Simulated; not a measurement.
# Li3CuBi2H2Y2C, a composed functional: a self-consistent calculation at fixed positions

Program: an electronic-structure code (development build), plane waves with its own PAW datasets. The cell is a stack of two films. It was generated, and needn't be a real material.

## Input

Lengths are in Å, energies in eV and positions fractional. Keys for the starting density, mixing and convergence are left out.

```yaml
crystal:
  lattice:
    - [4.277511, -0.025753, 0.088884]
    - [2.116451, 3.430676, 0.139531]
    - [0.310025, 0.382975, 14.227919]
  atoms:
    - { symbol: Li, position: [0.928231, 0.624836, 0.310545] }
    - { symbol: Li, position: [0.588801, 0.299852, 0.141665] }
    - { symbol: Li, position: [0.271073, 0.977465, 0.222894] }
    - { symbol: Cu, position: [0.274354, 0.961109, 0.524652] }
    - { symbol: Bi, position: [0.948535, 0.641583, 0.071638] }
    - { symbol: Bi, position: [0.614117, 0.280015, 0.377272] }
    - { symbol: H, position: [0.113394, 0.072985, 0.870601] }
    - { symbol: H, position: [0.464198, 0.390928, 0.802048] }
    - { symbol: "Y", position: [0.129388, 0.057515, 0.742638] }
    - { symbol: "Y", position: [0.468247, 0.388415, 0.933316] }
    - { symbol: C, position: [0.782867, 0.745088, 0.664927] }
kpoints:
  mp_grid: { grid: [5, 5, 2], shift: [0.5, 0.0, 0.0] }
magnetization:
  spin_polarized: false
scf:
  occupations: { method: fermi_dirac, width: 0.1269 }
  lower_state_search: "off"
hamiltonian:
  pseudopotentials: { kind: paw }
  xc:
    exchange: { pbe: { weight: 1.0, kappa: 0.963, mu: 0.1607 } }
    correlation: lyp
basis:
  ecutwfc: 420
```

## Result

- Free energy: -39673.5142 eV per cell, -3606.6831 eV per atom (its zero depends on the PAW datasets)
- Energy extrapolated to zero smearing: -39673.3610 eV per cell
- Valence electrons: 86
- k-points at the start of the run: 26
- Spin: not polarised

Electrons near each atom are the smooth valence density's integral over a sphere (radii in Å: Li 1.40, Cu 1.40, Bi 1.40, H 0.66, Y 1.40, C 1.06). The spheres may overlap, only waves up to 11 Å⁻¹ are summed, and the values aren't ionic charges.

| Atom | Electrons |
|---|---|
| Li 1 | 3.04 |
| Li 2 | 3.09 |
| Li 3 | 2.62 |
| Cu 4 | 17.94 |
| Bi 5 | 13.20 |
| Bi 6 | 12.95 |
| H 7 | 0.72 |
| H 8 | 0.71 |
| Y 9 | 8.91 |
| Y 10 | 9.00 |
| C 11 | 3.25 |

Long-wave Fourier components of the smooth valence density, as its integral over the cell times exp(-iG·r), in electrons:

| h k l | d, Å | Re | Im |
|---|---|---|---|
| 0 0 1 | 14.202 | -6.51 | -1.49 |
| 0 0 2 | 7.101 | 15.1 | -0.06 |
| 0 0 3 | 4.734 | -0.60 | -10.2 |
| 1 0 0 | 3.654 | -2.17 | -10.1 |
| 1 1 0 | 3.607 | 4.95 | -5.09 |
| 1 1 1 | 3.552 | 4.66 | 21.7 |
| 0 0 4 | 3.551 | 4.37 | -9.02 |
| 1 0 1 | 3.545 | 18.6 | 13.3 |
| 1 0 -1 | 3.532 | -3.23 | 8.21 |
| 1 1 -1 | 3.443 | -17.9 | 18.4 |
| 0 1 0 | 3.439 | 8.37 | -2.59 |
| 0 1 1 | 3.386 | -23.6 | 11.4 |
| 1 1 2 | 3.304 | -10.3 | 12.4 |
| 0 1 -1 | 3.302 | -20.5 | -7.17 |

This state isn't known to be the ground state.
